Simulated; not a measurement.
# ITmNO3Bi2, PBE +U: a self-consistent calculation at fixed positions

Program: an electronic-structure code (development build), plane waves with its own PAW datasets. The cell is a crystal's, with a point defect. It was generated, and needn't be a real material.

## Input

Lengths are in Å, energies in eV and positions fractional. Keys for the starting density, mixing and convergence are left out.

```yaml
crystal:
  lattice:
    - [3.950329, 0.029438, -0.012582]
    - [0.029438, 4.000545, -0.023561]
    - [-0.030955, -0.057969, 9.757478]
  atoms:
    - { symbol: I, position: [0.037591, 0.00491, 0.503475] }
    - { symbol: Tm, position: [0.010115, 0.015354, 0.000535], spin: 2.0 }
    - { symbol: "N", position: [0.500931, 0.998852, 0.862772] }
    - { symbol: O, position: [0.996696, 0.528283, 0.868795] }
    - { symbol: O, position: [0.507989, 0.985626, 0.134846] }
    - { symbol: O, position: [0.005761, 0.494715, 0.120684] }
    - { symbol: Bi, position: [0.508657, 0.480536, 0.743104] }
    - { symbol: Bi, position: [0.4983, 0.529688, 0.268412] }
  symmetry: { detect: false, time_reversal: true }
kpoints:
  mp_grid: { grid: [5, 5, 2], shift: [0.0, 0.5, 0.5] }
magnetization:
  spin_polarized: true
scf:
  occupations: { method: cold, width: 0.1201 }
  lower_state_search: "off"
hamiltonian:
  pseudopotentials: { kind: paw }
  xc: pbe
  hubbard:
    projectors: all-electron-ortho-atomic
    sites: [{ species: Tm, l: f, u_eff: 5.4 }]
basis:
  ecutwfc: 420
```

## Result

- Free energy: -47304.6977 eV per cell, -5913.0872 eV per atom (its zero depends on the PAW datasets)
- Energy extrapolated to zero smearing: -47304.6988 eV per cell
- Valence electrons: 93
- k-points at the start of the run: 25
- Spin: collinear
- Total spin moment of the cell: about 1.0 μB

Electrons near each atom are the smooth valence density's integral over a sphere (radii in Å: I 1.40, Tm 1.40, N 1.02, O 0.95, Bi 1.40). The spheres may overlap, only waves up to 11 Å⁻¹ are summed, and the values aren't ionic charges. The spin moments are the program's own, from other spheres that don't overlap.

| Atom | Electrons | Spin moment, μB |
|---|---|---|
| I 1 | 15.10 | -0.02 |
| Tm 2 | 20.80 | 1.93 |
| N 3 | 4.68 | -0.61 |
| O 4 | 5.61 | -0.15 |
| O 5 | 5.60 | -0.08 |
| O 6 | 5.60 | 0.00 |
| Bi 7 | 12.71 | -0.01 |
| Bi 8 | 12.55 | 0.00 |

Eigenvalues of the Hubbard occupation matrices (spin up; spin down):

- Tm 2 4f: 1.00 1.00 1.00 1.00 1.00 1.00 1.00; 0.02 0.05 1.00 1.00 1.00 1.00 1.00

Long-wave Fourier components of the smooth valence density, as its integral over the cell times exp(-iG·r), in electrons:

| h k l | d, Å | Re | Im |
|---|---|---|---|
| 0 0 1 | 9.757 | 19.0 | -0.06 |
| 0 0 2 | 4.878 | 9.31 | -0.23 |
| 0 1 0 | 4.000 | 9.62 | -0.24 |
| 1 0 0 | 3.950 | 11.1 | -3.39 |
| 0 1 -1 | 3.716 | 3.46 | 0.21 |
| 0 1 1 | 3.686 | 8.25 | -1.52 |
| 1 0 -1 | 3.669 | 9.12 | 0.69 |
| 1 0 1 | 3.653 | 7.97 | 2.84 |
| 0 0 3 | 3.252 | -4.31 | -1.38 |
| 0 1 -2 | 3.111 | 42.1 | 0.19 |
| 1 0 -2 | 3.079 | 42.8 | -3.24 |
| 0 1 2 | 3.075 | 39.7 | -5.03 |
| 1 0 2 | 3.061 | 42.4 | -4.40 |
| 1 1 0 | 2.832 | 22.5 | -5.20 |

This state isn't known to be the ground state. An open f shell has many self-consistent states, and a run often ends in a higher one.
